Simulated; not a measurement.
# MgGeS4Li2, r2SCAN: a self-consistent calculation at fixed positions

Program: an electronic-structure code (development build), plane waves with its own PAW datasets. The cell is a slab in vacuum. It was generated, and needn't be a real material.

## Input

Lengths are in Å, energies in eV and positions fractional. Keys for the starting density, mixing and convergence are left out.

```yaml
crystal:
  lattice:
    - [5.98793, 0.0, 0.0]
    - [-2.476729, 5.423344, 0.0]
    - [0.0, 0.0, 21.2831367]
  atoms:
    - { symbol: Mg, position: [0.420798, 0.629749, 0.60062278] }
    - { symbol: Ge, position: [0.677317, 0.345845, 0.48853485] }
    - { symbol: S, position: [0.309476, 0.300241, 0.48030558] }
    - { symbol: S, position: [0.888141, 0.472645, 0.39937722] }
    - { symbol: S, position: [0.863513, 0.550921, 0.56853026] }
    - { symbol: S, position: [0.669073, 0.955496, 0.49521275] }
    - { symbol: Li, position: [0.320943, 0.704761, 0.42814119] }
    - { symbol: Li, position: [0.03227, 0.977756, 0.54239779] }
kpoints:
  mp_grid: { grid: [4, 4, 1], shift: [0.0, 0.0, 0.0] }
magnetization:
  spin_polarized: false
scf:
  occupations: { method: fermi_dirac }
  lower_state_search: "off"
hamiltonian:
  pseudopotentials: { kind: paw }
  xc: r2scan
efield:
  axis: 3
  dipole_correction: true
basis:
  ecutwfc: 500
```

## Result

- Free energy: -10266.9285 eV per cell, -1283.3661 eV per atom (its zero depends on the PAW datasets)
- Energy extrapolated to zero smearing: -10266.8670 eV per cell
- Valence electrons: 54
- k-points at the start of the run: 10
- Spin: not polarised

Electrons near each atom are the smooth valence density's integral over a sphere (radii in Å: Mg 1.40, Ge 1.40, S 1.32, Li 1.40). The spheres may overlap, only waves up to 11 Å⁻¹ are summed, and the values aren't ionic charges.

| Atom | Electrons |
|---|---|
| Mg 1 | 8.50 |
| Ge 2 | 13.53 |
| S 3 | 5.42 |
| S 4 | 5.23 |
| S 5 | 5.41 |
| S 6 | 5.30 |
| Li 7 | 2.56 |
| Li 8 | 2.85 |

Long-wave Fourier components of the smooth valence density, as its integral over the cell times exp(-iG·r), in electrons:

| h k l | d, Å | Re | Im |
|---|---|---|---|
| 0 0 1 | 21.283 | -49.2 | 2.27 |
| 0 0 2 | 10.642 | 36.9 | -3.45 |
| 0 0 3 | 7.094 | -22.0 | 2.89 |
| 1 0 0 | 5.447 | -8.65 | 10.9 |
| 0 1 0 | 5.423 | -17.1 | -3.79 |
| 0 0 4 | 5.321 | 9.59 | -0.55 |
| 1 0 1 | 5.277 | 10.4 | -14.2 |
| 1 0 -1 | 5.277 | 5.96 | -7.17 |
| 0 1 1 | 5.255 | 9.41 | 3.87 |
| 0 1 -1 | 5.255 | 19.6 | 6.18 |
| 1 -1 0 | 5.027 | -5.35 | -3.96 |
| 1 -1 1 | 4.892 | 0.62 | 8.54 |
| 1 -1 -1 | 4.892 | 8.79 | 0.77 |
| 1 0 2 | 4.849 | -10.0 | 15.2 |

This state isn't known to be the ground state.
